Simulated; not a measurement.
# Pb3Lu, a composed functional: a self-consistent calculation at fixed positions

Program: an electronic-structure code (development build), plane waves with its own PAW datasets. The cell is strained, with displaced atoms. It was generated, and needn't be a real material.

## Input

Lengths are in Å, energies in eV and positions fractional. Keys for the starting density, mixing and convergence are left out.

```yaml
crystal:
  lattice:
    - [4.864018, -0.019809, 0.011421]
    - [-0.019809, 4.815382, 0.033089]
    - [0.011421, 0.033089, 4.755991]
  atoms:
    - { symbol: Pb, position: [0.100329, 0.490452, 0.473756] }
    - { symbol: Pb, position: [0.474245, 0.960794, 0.470293] }
    - { symbol: Pb, position: [0.580459, 0.517446, 0.010047] }
    - { symbol: Lu, position: [0.965477, 0.012354, 0.946695] }
kpoints:
  mp_grid: { grid: [2, 2, 2], shift: [0, 0, 0] }
magnetization:
  spin_polarized: false
scf:
  occupations: { method: fermi_dirac }
hamiltonian:
  pseudopotentials: { kind: paw }
  xc:
    exchange: pbe
    correlation: pbe
    exx: { coeff: 0.443, omega: 0.289 }
basis:
  ecutwfc: 420
```

## Result

The hybrid ran on the mesh above. Its free energy and density were then corrected to a 4×4×4 mesh, by adding the change that a PBE run showed between the two meshes.

- Free energy: -50471.1063 eV per cell, -12617.7766 eV per atom (its zero depends on the PAW datasets)
- Valence electrons: 67
- k-points at the start of the run: 8
- Spin: not polarised

Electrons near each atom are the smooth valence density's integral over a sphere (radii in Å: Pb 1.40, Lu 1.40). The spheres may overlap, only waves up to 11 Å⁻¹ are summed, and the values aren't ionic charges.

| Atom | Electrons |
|---|---|
| Pb 1 | 12.12 |
| Pb 2 | 12.11 |
| Pb 3 | 12.11 |
| Lu 4 | 22.70 |

Long-wave Fourier components of the smooth valence density, as its integral over the cell times exp(-iG·r), in electrons:

| h k l | d, Å | Re | Im |
|---|---|---|---|
| 1 0 0 | 4.864 | 9.22 | 1.70 |
| 0 1 0 | 4.815 | 9.97 | 1.50 |
| 0 0 1 | 4.756 | 9.42 | 2.50 |
| 1 -1 0 | 3.436 | 10.3 | 8.23 |
| 1 0 1 | 3.409 | 8.77 | 20.9 |
| 1 1 0 | 3.408 | 9.98 | -1.11 |
| 0 1 1 | 3.407 | 9.86 | 4.45 |
| 1 0 -1 | 3.392 | 12.9 | 7.34 |
| 0 1 -1 | 3.360 | 8.18 | -8.25 |
| 1 -1 -1 | 2.794 | 34.1 | -10.0 |
| 1 1 1 | 2.788 | 32.0 | 4.30 |
| 1 -1 1 | 2.777 | 32.1 | 3.82 |
| 1 1 -1 | 2.753 | 33.3 | -9.76 |
| 2 0 0 | 2.432 | 23.9 | -2.38 |

This state isn't known to be the ground state.
